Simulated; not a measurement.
# Fe8Ti4, PBE: a self-consistent calculation at fixed positions

Program: an electronic-structure code (development build), plane waves with its own PAW datasets. The cell is disordered. It was generated, and needn't be a real material.

## Input

Lengths are in Å, energies in eV and positions fractional. Keys for the starting density, mixing and convergence are left out.

```yaml
crystal:
  lattice:
    - [6.048816, -0.595311, -0.589279]
    - [0.346111, 5.086239, -0.346585]
    - [-0.431017, 0.430683, 5.262066]
  atoms:
    - { symbol: Fe, position: [0.779499, 0.66432, 0.000303] }
    - { symbol: Fe, position: [0.490076, 0.406522, 0.491623] }
    - { symbol: Ti, position: [0.171397, 0.387092, 0.793742] }
    - { symbol: Ti, position: [0.529388, 0.883379, 0.541565] }
    - { symbol: Ti, position: [0.064066, 0.406883, 0.268047] }
    - { symbol: Ti, position: [0.101704, 0.927664, 0.44019] }
    - { symbol: Fe, position: [0.346836, 0.126201, 0.16405] }
    - { symbol: Fe, position: [0.061608, 0.918947, 0.893667] }
    - { symbol: Fe, position: [0.416692, 0.722046, 0.027588] }
    - { symbol: Fe, position: [0.71801, 0.143269, 0.154038] }
    - { symbol: Fe, position: [0.789124, 0.215386, 0.751029] }
    - { symbol: Fe, position: [0.840572, 0.598592, 0.54998] }
kpoints:
  mp_grid: { grid: [3, 4, 4], shift: [0.5, 0.5, 0.0] }
magnetization:
  spin_polarized: false
scf:
  occupations: { method: gaussian, width: 0.1811 }
  lower_state_search: "off"
hamiltonian:
  pseudopotentials: { kind: paw }
  xc: pbe
basis:
  ecutwfc: 420
```

## Result

- Free energy: -45837.7784 eV per cell, -3819.8149 eV per atom (its zero depends on the PAW datasets)
- Energy extrapolated to zero smearing: -45837.6026 eV per cell
- Valence electrons: 176
- k-points at the start of the run: 24
- Spin: not polarised

Electrons near each atom are the smooth valence density's integral over a sphere (radii in Å: Fe 1.40, Ti 1.40). The spheres may overlap, only waves up to 11 Å⁻¹ are summed, and the values aren't ionic charges.

| Atom | Electrons |
|---|---|
| Fe 1 | 15.89 |
| Fe 2 | 15.99 |
| Ti 3 | 11.24 |
| Ti 4 | 11.16 |
| Ti 5 | 11.34 |
| Ti 6 | 11.15 |
| Fe 7 | 16.47 |
| Fe 8 | 16.18 |
| Fe 9 | 15.86 |
| Fe 10 | 15.79 |
| Fe 11 | 16.20 |
| Fe 12 | 16.25 |

Long-wave Fourier components of the smooth valence density, as its integral over the cell times exp(-iG·r), in electrons:

| h k l | d, Å | Re | Im |
|---|---|---|---|
| 1 0 0 | 6.000 | 1.82 | 11.9 |
| 0 0 1 | 5.206 | 9.73 | -1.12 |
| 0 1 0 | 5.108 | 1.55 | -2.61 |
| 1 0 -1 | 4.349 | 15.4 | -19.3 |
| 1 -1 0 | 3.933 | 0.27 | -12.1 |
| 1 1 0 | 3.848 | 0.29 | -7.02 |
| 0 1 1 | 3.653 | 8.12 | 0.70 |
| 0 1 -1 | 3.639 | 22.7 | 14.9 |
| 1 0 1 | 3.616 | -7.15 | 11.2 |
| 1 -1 -1 | 3.344 | 1.98 | 7.71 |
| 1 1 -1 | 3.280 | 1.56 | -18.8 |
| 2 0 0 | 3.000 | -4.81 | 8.60 |
| 1 -1 1 | 2.967 | -7.35 | 15.6 |
| 1 1 1 | 2.937 | 4.96 | 8.70 |

This state isn't known to be the ground state.
